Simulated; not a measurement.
# Pt3Ce3Mg3, PBE: a self-consistent calculation at fixed positions

Program: an electronic-structure code (development build), plane waves with its own PAW datasets. The cell is a crystal's, with a point defect. It was generated, and needn't be a real material.

## Input

Lengths are in Å, energies in eV and positions fractional. Keys for the starting density, mixing and convergence are left out.

```yaml
crystal:
  lattice:
    - [7.692906, -0.230105, -0.177541]
    - [-4.04573, 7.087369, 0.230195]
    - [-0.097309, 0.089505, 4.023174]
  atoms:
    - { symbol: Pt, position: [0.038387, 0.027697, 0.968474] }
    - { symbol: Ce, position: [0.397561, 0.993177, 0.020291] }
    - { symbol: Mg, position: [0.586784, 0.585556, 0.969074] }
    - { symbol: Ce, position: [0.999329, 0.40331, 0.017867] }
    - { symbol: Mg, position: [0.751077, 0.975214, 0.496124] }
    - { symbol: Mg, position: [0.253322, 0.263176, 0.516098] }
    - { symbol: Ce, position: [0.002263, 0.746771, 0.506973] }
    - { symbol: Pt, position: [0.672759, 0.323843, 0.48846] }
    - { symbol: Pt, position: [0.332544, 0.694778, 0.526044] }
kpoints:
  mp_grid: { grid: [3, 3, 5], shift: [0.0, 0.0, 0.5] }
magnetization:
  spin_polarized: false
scf:
  occupations: { method: fermi_dirac }
  lower_state_search: "off"
hamiltonian:
  pseudopotentials: { kind: paw }
  xc: pbe
basis:
  ecutwfc: 420
```

## Result

- Free energy: -63073.0773 eV per cell, -7008.1197 eV per atom (its zero depends on the PAW datasets)
- Energy extrapolated to zero smearing: -63072.7459 eV per cell
- Valence electrons: 120
- k-points at the start of the run: 23
- Spin: not polarised

Electrons near each atom are the smooth valence density's integral over a sphere (radii in Å: Pt 1.40, Ce 1.40, Mg 1.40). The spheres may overlap, only waves up to 11 Å⁻¹ are summed, and the values aren't ionic charges.

| Atom | Electrons |
|---|---|
| Pt 1 | 17.06 |
| Ce 2 | 9.39 |
| Mg 3 | 8.77 |
| Ce 4 | 9.33 |
| Mg 5 | 8.96 |
| Mg 6 | 9.05 |
| Ce 7 | 9.50 |
| Pt 8 | 16.91 |
| Pt 9 | 16.98 |

Long-wave Fourier components of the smooth valence density, as the integral over the cell of the density times exp(-iG·r), in electrons:

| h k l | d, Å | Re | Im |
|---|---|---|---|
| 0 1 0 | 6.959 | 5.22 | -0.45 |
| 1 -1 0 | 6.890 | -0.51 | -2.20 |
| 1 0 0 | 6.566 | 3.79 | -4.76 |
| 1 -2 0 | 4.075 | 23.9 | 5.98 |
| 0 0 1 | 4.017 | -15.0 | 4.75 |
| 1 1 0 | 3.874 | 22.7 | -7.04 |
| 2 -1 0 | 3.838 | 20.8 | -2.49 |
| 1 -1 -1 | 3.566 | 18.6 | -7.35 |
| 0 1 1 | 3.542 | 6.78 | -0.79 |
| 0 2 0 | 3.479 | 0.00 | 0.33 |
| 1 0 -1 | 3.457 | 9.75 | -3.39 |
| 2 -2 0 | 3.445 | 12.6 | 1.48 |
| 0 1 -1 | 3.420 | 11.9 | -1.33 |
| 1 0 1 | 3.397 | 15.3 | -1.85 |

This state isn't known to be the ground state. Spin polarisation was switched off, and a magnetic state may lie much lower.
